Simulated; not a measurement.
# O6Ga, PBE: a self-consistent calculation at fixed positions

Program: an electronic-structure code (development build), plane waves with its own PAW datasets. The system is an isolated atom, molecule or cluster in a periodic box.

## Input

Lengths are in Å, energies in eV and positions fractional. Keys for the starting density, mixing and convergence are left out.

```yaml
crystal:
  lattice:
    - [12.611599, 0.0, 0.0]
    - [0.0, 12.783265, 0.0]
    - [0.0, 0.0, 12.497249]
  atoms:
    - { symbol: O, position: [0.385533056, 0.405157594, 0.420500868], spin: 0.1429 }
    - { symbol: O, position: [0.533272283, 0.3754179, 0.571831055], spin: 0.1429 }
    - { symbol: O, position: [0.390988477, 0.546685858, 0.609267142], spin: 0.1429 }
    - { symbol: O, position: [0.448392693, 0.6245821, 0.390732858], spin: 0.1429 }
    - { symbol: Ga, position: [0.483273303, 0.505217561, 0.494123934], spin: 0.1429 }
    - { symbol: O, position: [0.600984144, 0.595992242, 0.536451661], spin: 0.1429 }
    - { symbol: O, position: [0.614466944, 0.458181634, 0.399129636], spin: 0.1429 }
kpoints:
  mp_grid: { grid: [1, 1, 1], shift: [0.0, 0.0, 0.0] }
magnetization:
  spin_polarized: true
scf:
  occupations: { method: fermi_dirac }
hamiltonian:
  pseudopotentials: { kind: paw }
  xc: pbe
basis:
  ecutwfc: 420
```

## Result

- Free energy: -7164.1133 eV per cell, -1023.4448 eV per atom (its zero depends on the PAW datasets)
- Energy extrapolated to zero smearing: -7163.9953 eV per cell
- Valence electrons: 49
- k-points at the start of the run: 1
- Spin: collinear
- Total spin moment of the cell: about 9.0 μB

Electrons near each atom are the smooth valence density's integral over a sphere (radii in Å: O 0.95, Ga 1.40). The spheres may overlap, only waves up to 11 Å⁻¹ are summed, and the values aren't ionic charges. The spin moments are the program's own, from other spheres that don't overlap.

| Atom | Electrons | Spin moment, μB |
|---|---|---|
| O 1 | 5.19 | 1.27 |
| O 2 | 5.18 | 1.34 |
| O 3 | 5.22 | 1.18 |
| O 4 | 5.17 | 1.33 |
| Ga 5 | 12.73 | -0.02 |
| O 6 | 5.21 | 1.27 |
| O 7 | 5.14 | 1.46 |

Long-wave Fourier components of the smooth valence density, as its integral over the cell times exp(-iG·r), in electrons:

| h k l | d, Å | Re | Im |
|---|---|---|---|
| 0 1 0 | 12.783 | -41.9 | 0.62 |
| 1 0 0 | 12.612 | -42.0 | -2.18 |
| 0 0 1 | 12.497 | -42.5 | -2.86 |
| 1 1 0 | 8.978 | 36.0 | 1.23 |
| 1 -1 0 | 8.978 | 35.7 | 2.50 |
| 0 1 1 | 8.936 | 36.7 | 1.95 |
| 0 1 -1 | 8.936 | 36.4 | -2.54 |
| 1 0 1 | 8.877 | 36.9 | 3.53 |
| 1 0 -1 | 8.877 | 36.4 | -0.87 |
| 1 1 1 | 7.291 | -33.0 | -2.41 |
| 1 1 -1 | 7.291 | -29.2 | 0.59 |
| 1 -1 1 | 7.291 | -31.9 | -3.45 |
| 1 -1 -1 | 7.291 | -31.8 | 0.44 |
| 0 2 0 | 6.392 | 25.0 | -1.10 |

This state isn't known to be the ground state.
